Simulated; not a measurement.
# OBr6CsK, PBEsol with spin-orbit coupling: a self-consistent calculation at fixed positions

Program: an electronic-structure code (development build), plane waves with its own PAW datasets. The cell is a crystal's, with a point defect. It was generated, and needn't be a real material.

## Input

Lengths are in Å, energies in eV and positions fractional. Keys for the starting density, mixing and convergence are left out.

```yaml
crystal:
  lattice:
    - [-0.046729, 5.163049, 5.04706]
    - [5.151966, -0.062245, 5.062576]
    - [5.054704, 5.081304, 0.035017]
  atoms:
    - { symbol: O, position: [0.996635, 0.008654, 0.994605] }
    - { symbol: Br, position: [0.772807, 0.227169, 0.249573] }
    - { symbol: Br, position: [0.242436, 0.765294, 0.233306] }
    - { symbol: Br, position: [0.243246, 0.759891, 0.769276] }
    - { symbol: Br, position: [0.752778, 0.254301, 0.767163] }
    - { symbol: Br, position: [0.237003, 0.245672, 0.750933] }
    - { symbol: Br, position: [0.761884, 0.772224, 0.227554] }
    - { symbol: Cs, position: [0.267719, 0.237311, 0.235109] }
    - { symbol: K, position: [0.748244, 0.77001, 0.721497] }
kpoints:
  mp_grid: { grid: [3, 3, 3], shift: [0.0, 0.5, 0.5] }
magnetization:
  noncollinear: true
  spin_orbit: true
scf:
  occupations: { method: fermi_dirac }
hamiltonian:
  pseudopotentials: { kind: paw_fr }
  xc: pbesol
total_charge: -1
basis:
  ecutwfc: 420
```

## Result

- Free energy: -24085.9782 eV per cell, -2676.2198 eV per atom (its zero depends on the PAW datasets)
- Energy extrapolated to zero smearing: -24085.9111 eV per cell
- Valence electrons: 67
- k-points at the start of the run: 14
- Spin: spinor wavefunctions, with every site's spin moment under 0.01 μB

Electrons near each atom are the smooth valence density's integral over a sphere (radii in Å: O 0.95, Br 1.40, Cs 1.40, K 1.40). The spheres may overlap, only waves up to 11 Å⁻¹ are summed, and the values aren't ionic charges.

| Atom | Electrons |
|---|---|
| O 1 | 5.24 |
| Br 2 | 5.96 |
| Br 3 | 5.97 |
| Br 4 | 5.96 |
| Br 5 | 5.96 |
| Br 6 | 5.96 |
| Br 7 | 5.96 |
| Cs 8 | 6.72 |
| K 9 | 7.80 |

Long-wave Fourier components of the smooth valence density, as its integral over the cell times exp(-iG·r), in electrons:

| h k l | d, Å | Re | Im |
|---|---|---|---|
| 0 1 0 | 5.961 | 9.39 | 0.46 |
| 1 0 0 | 5.936 | 6.92 | 0.91 |
| 1 1 1 | 5.867 | 8.46 | -0.95 |
| 0 0 1 | 5.813 | 7.39 | 0.94 |
| 1 0 1 | 5.152 | 2.85 | -1.48 |
| 0 1 1 | 5.125 | 2.94 | -1.86 |
| 1 1 0 | 5.037 | 2.94 | 0.76 |
| 1 -1 0 | 3.685 | 6.97 | 0.92 |
| 1 2 1 | 3.611 | 7.03 | -0.33 |
| 2 1 1 | 3.609 | 6.99 | -0.44 |
| 0 1 -1 | 3.594 | 6.78 | -0.10 |
| 1 1 2 | 3.583 | 6.89 | 4.13 |
| 1 0 -1 | 3.575 | 6.88 | -1.32 |
| 2 0 1 | 3.123 | 6.01 | -1.69 |

This state isn't known to be the ground state.
